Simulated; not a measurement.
# Pb2O7N2Cl2, RPBE: a self-consistent calculation at fixed positions

Program: an electronic-structure code (development build), plane waves with its own PAW datasets. The cell is a known structure type with other elements put in, at an estimated volume. It was generated, and needn't be a real material.

## Input

Lengths are in Å, energies in eV and positions fractional. Keys for the starting density, mixing and convergence are left out.

```yaml
crystal:
  lattice:
    - [-5.42953, 0.0, 0.0]
    - [0.0, 0.0, 5.153977]
    - [0.0, 7.90572, 2.576989]
  atoms:
    - { symbol: Pb, position: [0.0, 0.11948, 0.75804] }
    - { symbol: Pb, position: [0.0, 0.87752, 0.24196] }
    - { symbol: O, position: [0.5, 0.2883, 0.7654] }
    - { symbol: O, position: [0.5, 0.0537, 0.2346] }
    - { symbol: O, position: [0.2881, 0.6774, 0.6252] }
    - { symbol: O, position: [0.7119, 0.3026, 0.3748] }
    - { symbol: O, position: [0.7119, 0.6774, 0.6252] }
    - { symbol: O, position: [0.2881, 0.3026, 0.3748] }
    - { symbol: "N", position: [0.5, 0.5503, 0.6754] }
    - { symbol: "N", position: [0.5, 0.2257, 0.3246] }
    - { symbol: Cl, position: [0.746, 0.768, 0.0] }
    - { symbol: Cl, position: [0.254, 0.768, 0.0] }
    - { symbol: O, position: [0.0, 0.282, 0.0] }
kpoints:
  mp_grid: { grid: [4, 4, 3], shift: [0.5, 0.0, 0.5] }
magnetization:
  spin_polarized: false
scf:
  occupations: { method: gaussian, width: 0.0122 }
  lower_state_search: "off"
hamiltonian:
  pseudopotentials: { kind: paw }
  xc: rpbe
basis:
  ecutwfc: 420
```

## Result

- Free energy: -30752.9051 eV per cell, -2365.6081 eV per atom (its zero depends on the PAW datasets)
- Energy extrapolated to zero smearing: -30752.9044 eV per cell
- Valence electrons: 94
- k-points at the start of the run: 14
- Spin: not polarised

Electrons near each atom are the smooth valence density's integral over a sphere (radii in Å: Pb 1.40, O 0.95, N 1.02, Cl 1.28). The spheres may overlap, only waves up to 11 Å⁻¹ are summed, and the values aren't ionic charges.

| Atom | Electrons |
|---|---|
| Pb 1 | 11.81 |
| Pb 2 | 11.81 |
| O 3 | 5.80 |
| O 4 | 5.80 |
| O 5 | 5.79 |
| O 6 | 5.79 |
| O 7 | 5.79 |
| O 8 | 5.79 |
| N 9 | 6.03 |
| N 10 | 6.03 |
| Cl 11 | 6.14 |
| Cl 12 | 6.14 |
| O 13 | 5.37 |

Long-wave Fourier components of the smooth valence density, as its integral over the cell times exp(-iG·r), in electrons:

| h k l | d, Å | Re | Im |
|---|---|---|---|
| 0 0 1 | 7.906 | 0.36 | 0.00 |
| 1 0 0 | 5.429 | 2.91 | 0.00 |
| 0 1 0 | 4.900 | 7.78 | -4.85 |
| 0 1 1 | 4.900 | 7.78 | -4.85 |
| 1 0 1 | 4.476 | 12.1 | 0.00 |
| 1 0 -1 | 4.476 | 12.1 | 0.00 |
| 0 0 2 | 3.953 | -18.2 | 0.00 |
| 0 1 2 | 3.685 | 8.92 | 14.3 |
| 0 1 -1 | 3.685 | 8.92 | 14.3 |
| 1 1 0 | 3.638 | 12.7 | 3.88 |
| 1 1 1 | 3.638 | 12.7 | 3.88 |
| 1 -1 0 | 3.638 | 12.7 | -3.88 |
| 1 -1 -1 | 3.638 | 12.7 | -3.88 |
| 1 0 2 | 3.196 | 1.22 | 0.00 |

This state isn't known to be the ground state.
